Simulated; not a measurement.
# NaBr6YSc2, PBE: a self-consistent calculation at fixed positions

Program: an electronic-structure code (development build), plane waves with its own PAW datasets. The cell is a known structure type with other elements put in, at an estimated volume. It was generated, and needn't be a real material.

## Input

Lengths are in Å, energies in eV and positions fractional. Keys for the starting density, mixing and convergence are left out.

```yaml
crystal:
  lattice:
    - [0.0, 5.3778, 5.3778]
    - [5.3778, 0.0, 5.3778]
    - [5.3778, 5.3778, 0.0]
  atoms:
    - { symbol: Na, position: [0.5, 0.5, 0.5] }
    - { symbol: Br, position: [0.7554, 0.2446, 0.2446] }
    - { symbol: Br, position: [0.2446, 0.7554, 0.2446] }
    - { symbol: Br, position: [0.2446, 0.7554, 0.7554] }
    - { symbol: Br, position: [0.7554, 0.2446, 0.7554] }
    - { symbol: Br, position: [0.2446, 0.2446, 0.7554] }
    - { symbol: Br, position: [0.7554, 0.7554, 0.2446] }
    - { symbol: "Y", position: [0.0, 0.0, 0.0] }
    - { symbol: Sc, position: [0.25, 0.25, 0.25] }
    - { symbol: Sc, position: [0.75, 0.75, 0.75] }
kpoints:
  mp_grid: { grid: [3, 3, 3], shift: [0.0, 0.0, 0.0] }
magnetization:
  spin_polarized: false
scf:
  occupations: { method: methfessel_paxton, width: 0.0156 }
  lower_state_search: "off"
hamiltonian:
  pseudopotentials: { kind: paw }
  xc: pbe
basis:
  ecutwfc: 420
```

## Result

- Free energy: -26313.1967 eV per cell, -2631.3197 eV per atom (its zero depends on the PAW datasets)
- Energy extrapolated to zero smearing: -26313.1970 eV per cell
- Valence electrons: 84
- k-points at the start of the run: 4
- Spin: not polarised

Electrons near each atom are the smooth valence density's integral over a sphere (radii in Å: Na 1.40, Br 1.40, Y 1.40, Sc 1.40). The spheres may overlap, only waves up to 11 Å⁻¹ are summed, and the values aren't ionic charges.

| Atom | Electrons |
|---|---|
| Na 1 | 8.40 |
| Br 2 | 6.13 |
| Br 3 | 6.13 |
| Br 4 | 6.13 |
| Br 5 | 6.13 |
| Br 6 | 6.13 |
| Br 7 | 6.13 |
| Y 8 | 9.09 |
| Sc 9 | 9.18 |
| Sc 10 | 9.18 |

Long-wave Fourier components of the smooth valence density, as its integral over the cell times exp(-iG·r), in electrons:

| h k l | d, Å | Re | Im |
|---|---|---|---|
| 0 0 1 | 6.210 | 1.88 | 0.00 |
| 0 1 0 | 6.210 | 1.88 | 0.00 |
| 1 0 0 | 6.210 | 1.88 | 0.00 |
| 1 1 1 | 6.210 | 1.88 | 0.00 |
| 0 1 1 | 5.378 | 9.50 | 0.00 |
| 1 0 1 | 5.378 | 9.50 | 0.00 |
| 1 1 0 | 5.378 | 9.50 | 0.00 |
| 0 1 -1 | 3.803 | 20.4 | 0.00 |
| 1 0 -1 | 3.803 | 20.4 | 0.00 |
| 1 1 2 | 3.803 | 20.4 | 0.00 |
| 1 2 1 | 3.803 | 20.4 | 0.00 |
| 1 -1 0 | 3.803 | 20.4 | 0.00 |
| 2 1 1 | 3.803 | 20.4 | 0.00 |
| 0 1 2 | 3.243 | -1.38 | 0.00 |

This state isn't known to be the ground state.
